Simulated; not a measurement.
# O7Zn2V2, a composed functional: a self-consistent calculation at fixed positions

Program: an electronic-structure code (development build), plane waves with its own PAW datasets. The cell is strained, with displaced atoms. It was generated, and needn't be a real material.

## Input

Lengths are in Å, energies in eV and positions fractional. Keys for the starting density, mixing and convergence are left out.

```yaml
crystal:
  lattice:
    - [3.48628031, 4.15868087, 0.01728583]
    - [3.52780995, -4.19279468, -0.09278119]
    - [1.64849597, -0.0700905, -4.82564339]
  atoms:
    - { symbol: O, position: [0.41285361, 0.39979462, 0.78656907] }
    - { symbol: O, position: [0.5734413, 0.58733217, 0.20440416] }
    - { symbol: O, position: [0.36879439, 0.06607135, 0.30069507] }
    - { symbol: O, position: [0.93184939, 0.63157678, 0.70789041] }
    - { symbol: O, position: [0.62138775, 0.93215825, 0.71466637] }
    - { symbol: O, position: [0.06366034, 0.37422828, 0.28524933] }
    - { symbol: Zn, position: [0.31074812, 0.68162784, 0.502282] }
    - { symbol: Zn, position: [0.6858778, 0.31533941, 0.50050217] }
    - { symbol: V, position: [0.21476631, 0.21936853, 0.09826165] }
    - { symbol: V, position: [0.79114489, 0.79134755, 0.90974928] }
    - { symbol: O, position: [0.00414565, 0.00236959, 0.99790817] }
kpoints:
  mp_grid: { grid: [4, 4, 4], shift: [0.5, 0.5, 0.5] }
magnetization:
  spin_polarized: false
scf:
  occupations: { method: fermi_dirac }
  lower_state_search: "off"
hamiltonian:
  pseudopotentials: { kind: paw }
  xc: { exchange: rpw86, correlation: lyp }
basis:
  ecutwfc: 420
```

## Result

- Free energy: -16590.9710 eV per cell, -1508.2701 eV per atom (its zero depends on the PAW datasets)
- Energy extrapolated to zero smearing: -16590.9710 eV per cell
- Valence electrons: 92
- k-points at the start of the run: 32
- Spin: not polarised

Electrons near each atom are the smooth valence density's integral over a sphere (radii in Å: O 0.95, Zn 1.40, V 1.40). The spheres may overlap, only waves up to 11 Å⁻¹ are summed, and the values aren't ionic charges.

| Atom | Electrons |
|---|---|
| O 1 | 5.77 |
| O 2 | 5.75 |
| O 3 | 5.79 |
| O 4 | 5.75 |
| O 5 | 5.78 |
| O 6 | 5.80 |
| Zn 7 | 11.26 |
| Zn 8 | 11.26 |
| V 9 | 15.37 |
| V 10 | 15.24 |
| O 11 | 5.86 |

Long-wave Fourier components of the smooth valence density, as the integral over the cell of the density times exp(-iG·r), in electrons:

| h k l | d, Å | Re | Im |
|---|---|---|---|
| 0 1 0 | 5.186 | -4.80 | -0.49 |
| 1 0 0 | 5.182 | -4.57 | -0.83 |
| 0 0 1 | 4.806 | -0.14 | 0.00 |
| 1 -1 0 | 4.175 | 14.8 | 0.03 |
| 0 1 1 | 4.145 | -2.92 | 0.90 |
| 1 0 1 | 4.054 | -3.13 | 0.29 |
| 1 1 0 | 3.307 | -6.61 | 1.04 |
| 1 1 1 | 3.283 | -39.2 | 0.19 |
| 1 -1 -1 | 3.193 | 33.6 | 1.12 |
| 1 0 -1 | 3.159 | 26.8 | 0.56 |
| 0 1 -1 | 3.120 | 26.3 | -0.43 |
| 1 -1 1 | 3.112 | 34.9 | 0.55 |
| 0 2 1 | 2.604 | -5.73 | 0.85 |
| 0 2 0 | 2.593 | -11.4 | 0.89 |

This state isn't known to be the ground state.
